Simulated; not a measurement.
# InTi, PBE: a self-consistent calculation at fixed positions

Program: an electronic-structure code (development build), plane waves with its own PAW datasets. The cell is a known structure type with other elements put in, at an estimated volume. It was generated, and needn't be a real material.

## Input

Lengths are in Å, energies in eV and positions fractional. Keys for the starting density, mixing and convergence are left out.

```yaml
crystal:
  lattice:
    - [1.686677, 2.921407, 0.0]
    - [-1.686677, 2.921407, 0.0]
    - [0.0, -1.947605, 4.092098]
  atoms:
    - { symbol: In, position: [0.5, 0.5, 0.5] }
    - { symbol: Ti, position: [0.0, 0.0, 0.0] }
kpoints:
  mp_grid: { grid: [6, 6, 5], shift: [0.5, 0.5, 0.5] }
magnetization:
  spin_polarized: false
scf:
  occupations: { method: fermi_dirac }
  lower_state_search: "off"
hamiltonian:
  pseudopotentials: { kind: paw }
  xc: pbe
basis:
  ecutwfc: 420
```

## Result

- Free energy: -8097.1949 eV per cell, -4048.5974 eV per atom (its zero depends on the PAW datasets)
- Energy extrapolated to zero smearing: -8097.1528 eV per cell
- Valence electrons: 25
- k-points at the start of the run: 54
- Spin: not polarised

Electrons near each atom are the smooth valence density's integral over a sphere (radii in Å: In 1.40, Ti 1.40). The spheres may overlap, only waves up to 11 Å⁻¹ are summed, and the values aren't ionic charges.

| Atom | Electrons |
|---|---|
| In 1 | 11.71 |
| Ti 2 | 10.76 |

Long-wave Fourier components of the smooth valence density, as its integral over the cell times exp(-iG·r), in electrons:

| h k l | d, Å | Re | Im |
|---|---|---|---|
| 0 0 1 | 4.092 | -0.49 | 0.00 |
| 0 1 0 | 2.842 | -0.32 | 0.00 |
| 1 0 0 | 2.842 | -0.32 | 0.00 |
| 1 1 -1 | 2.842 | -0.31 | 0.00 |
| 0 1 -1 | 2.638 | 13.1 | 0.00 |
| 1 0 -1 | 2.638 | 13.1 | 0.00 |
| 1 1 0 | 2.638 | 13.1 | 0.00 |
| 0 1 1 | 2.116 | 10.3 | 0.00 |
| 1 1 -2 | 2.116 | 10.2 | 0.00 |
| 1 0 1 | 2.116 | 10.3 | 0.00 |
| 0 0 2 | 2.046 | 9.82 | 0.00 |
| 1 1 1 | 1.880 | 0.27 | 0.00 |
| 0 1 -2 | 1.880 | 0.27 | 0.00 |
| 1 0 -2 | 1.880 | 0.27 | 0.00 |

This state isn't known to be the ground state.
